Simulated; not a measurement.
# LuF6Cr, r2SCAN: a self-consistent calculation at fixed positions

Program: an electronic-structure code (development build), plane waves with its own PAW datasets. The cell is a known structure type with other elements put in, then strained and with its atoms displaced. It was generated, and needn't be a real material.

## Input

Lengths are in Å, energies in eV and positions fractional. Keys for the starting density, mixing and convergence are left out.

```yaml
crystal:
  lattice:
    - [3.427077, 2.049808, 2.26693]
    - [-3.401913, 2.017183, 2.257098]
    - [-0.015672, -4.046959, 2.244044]
  atoms:
    - { symbol: Lu, position: [0.498954, 0.506365, 0.496412] }
    - { symbol: F, position: [0.259737, 0.87061, 0.254563] }
    - { symbol: F, position: [0.268486, 0.272868, 0.887887] }
    - { symbol: F, position: [0.898162, 0.270316, 0.273621] }
    - { symbol: F, position: [0.761049, 0.114819, 0.734863] }
    - { symbol: F, position: [0.117981, 0.755718, 0.752411] }
    - { symbol: F, position: [0.747006, 0.719252, 0.120507] }
    - { symbol: Cr, position: [0.99877, 2.4e-05, 0.023582] }
kpoints:
  mp_grid: { grid: [4, 4, 4], shift: [0.0, 0.5, 0.5] }
magnetization:
  spin_polarized: true
scf:
  occupations: { method: fermi_dirac }
hamiltonian:
  pseudopotentials: { kind: paw }
  xc: r2scan
basis:
  ecutwfc: 500
```

## Result

- Free energy: -22992.6092 eV per cell, -2874.0762 eV per atom (its zero depends on the PAW datasets)
- Energy extrapolated to zero smearing: -22992.6092 eV per cell
- Valence electrons: 81
- k-points at the start of the run: 32
- Spin: collinear
- Total spin moment of the cell: about 3.0 μB

Electrons near each atom are the smooth valence density's integral over a sphere (radii in Å: Lu 1.40, F 0.96, Cr 1.40). The spheres may overlap, only waves up to 11 Å⁻¹ are summed, and the values aren't ionic charges. The spin moments are the program's own, from other spheres that don't overlap.

| Atom | Electrons | Spin moment, μB |
|---|---|---|
| Lu 1 | 22.30 | 0.01 |
| F 2 | 6.86 | 0.04 |
| F 3 | 6.77 | 0.01 |
| F 4 | 6.84 | 0.05 |
| F 5 | 6.81 | 0.03 |
| F 6 | 6.82 | 0.03 |
| F 7 | 6.81 | 0.03 |
| Cr 8 | 16.56 | 2.10 |

Long-wave Fourier components of the smooth valence density, as its integral over the cell times exp(-iG·r), in electrons:

| h k l | d, Å | Re | Im |
|---|---|---|---|
| 0 0 1 | 4.510 | -1.23 | -2.27 |
| 1 0 0 | 4.492 | 0.02 | -0.53 |
| 0 1 0 | 4.461 | -2.52 | 1.21 |
| 1 0 -1 | 3.500 | 23.4 | 0.03 |
| 0 1 -1 | 3.471 | 22.0 | -0.28 |
| 1 -1 0 | 3.414 | 23.7 | 0.74 |
| 1 1 0 | 2.964 | 29.7 | -1.23 |
| 1 0 1 | 2.939 | 28.0 | -1.78 |
| 0 1 1 | 2.938 | 28.1 | 0.66 |
| 1 1 -1 | 2.779 | 1.51 | 1.51 |
| 1 -1 -1 | 2.729 | 1.54 | -1.36 |
| 1 -1 1 | 2.716 | 0.64 | -2.91 |
| 1 1 1 | 2.256 | -29.1 | 1.03 |
| 0 0 2 | 2.255 | 4.49 | -0.76 |

This state isn't known to be the ground state.
